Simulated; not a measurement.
# H4Ti2Fe2, PBE0: a self-consistent calculation at fixed positions

Program: an electronic-structure code (development build), plane waves with its own PAW datasets. The cell matches entry 1525207 of the Crystallography Open Database, at 1.004 times its volume per atom.

## Input

Lengths are in Å, energies in eV and positions fractional. Keys for the starting density, mixing and convergence are left out.

```yaml
crystal:
  lattice:
    - [4.713436, 0.0, 0.0]
    - [-0.577156, 4.666872, 0.0]
    - [0.0, 0.0, 2.838273]
  atoms:
    - { symbol: H, position: [0.0, 0.0, 0.0] }
    - { symbol: Ti, position: [0.274, 0.231, 0.5] }
    - { symbol: Ti, position: [0.726, 0.769, 0.5] }
    - { symbol: H, position: [0.5, 0.0, 0.0] }
    - { symbol: H, position: [0.0, 0.5, 0.5] }
    - { symbol: H, position: [0.5, 0.5, 0.0] }
    - { symbol: Fe, position: [0.2, 0.736, 0.0] }
    - { symbol: Fe, position: [0.8, 0.264, 0.0] }
kpoints:
  mp_grid: { grid: [3, 3, 4], shift: [0, 0, 0] }
magnetization:
  spin_polarized: false
scf:
  occupations: { method: fermi_dirac }
hamiltonian:
  pseudopotentials: { kind: paw }
  xc: pbe0
basis:
  ecutwfc: 420
```

## Result

The hybrid ran on the mesh above. Its free energy and density were then corrected to a 4×4×6 mesh, by adding the change that a PBE run showed between the two meshes.

- Free energy: -14019.6717 eV per cell, -1752.4590 eV per atom (its zero depends on the PAW datasets)
- Valence electrons: 60
- k-points at the start of the run: 15
- Spin: not polarised

Electrons near each atom are the smooth valence density's integral over a sphere (radii in Å: H 0.66, Ti 1.40, Fe 1.40). The spheres may overlap, only waves up to 11 Å⁻¹ are summed, and the values aren't ionic charges.

| Atom | Electrons |
|---|---|
| H 1 | 0.77 |
| Ti 2 | 11.04 |
| Ti 3 | 11.04 |
| H 4 | 0.71 |
| H 5 | 0.69 |
| H 6 | 0.69 |
| Fe 7 | 16.19 |
| Fe 8 | 16.19 |

Long-wave Fourier components of the smooth valence density, as its integral over the cell times exp(-iG·r), in electrons:

| h k l | d, Å | Re | Im |
|---|---|---|---|
| 1 0 0 | 4.678 | 5.72 | 0.00 |
| 0 1 0 | 4.667 | -0.18 | 0.00 |
| 1 -1 0 | 3.527 | -8.71 | 0.00 |
| 1 1 0 | 3.118 | 6.72 | 0.00 |
| 0 0 1 | 2.838 | 9.73 | 0.00 |
| 1 0 1 | 2.426 | 6.88 | 0.00 |
| 1 0 -1 | 2.426 | 6.88 | 0.00 |
| 0 1 1 | 2.425 | -2.13 | 0.00 |
| 0 1 -1 | 2.425 | -2.13 | 0.00 |
| 2 0 0 | 2.339 | -24.6 | 0.00 |
| 0 2 0 | 2.333 | -28.0 | 0.00 |
| 1 -1 1 | 2.211 | -27.3 | 0.00 |
| 1 -1 -1 | 2.211 | -27.3 | 0.00 |
| 2 -1 0 | 2.202 | -13.7 | 0.00 |

This state isn't known to be the ground state.
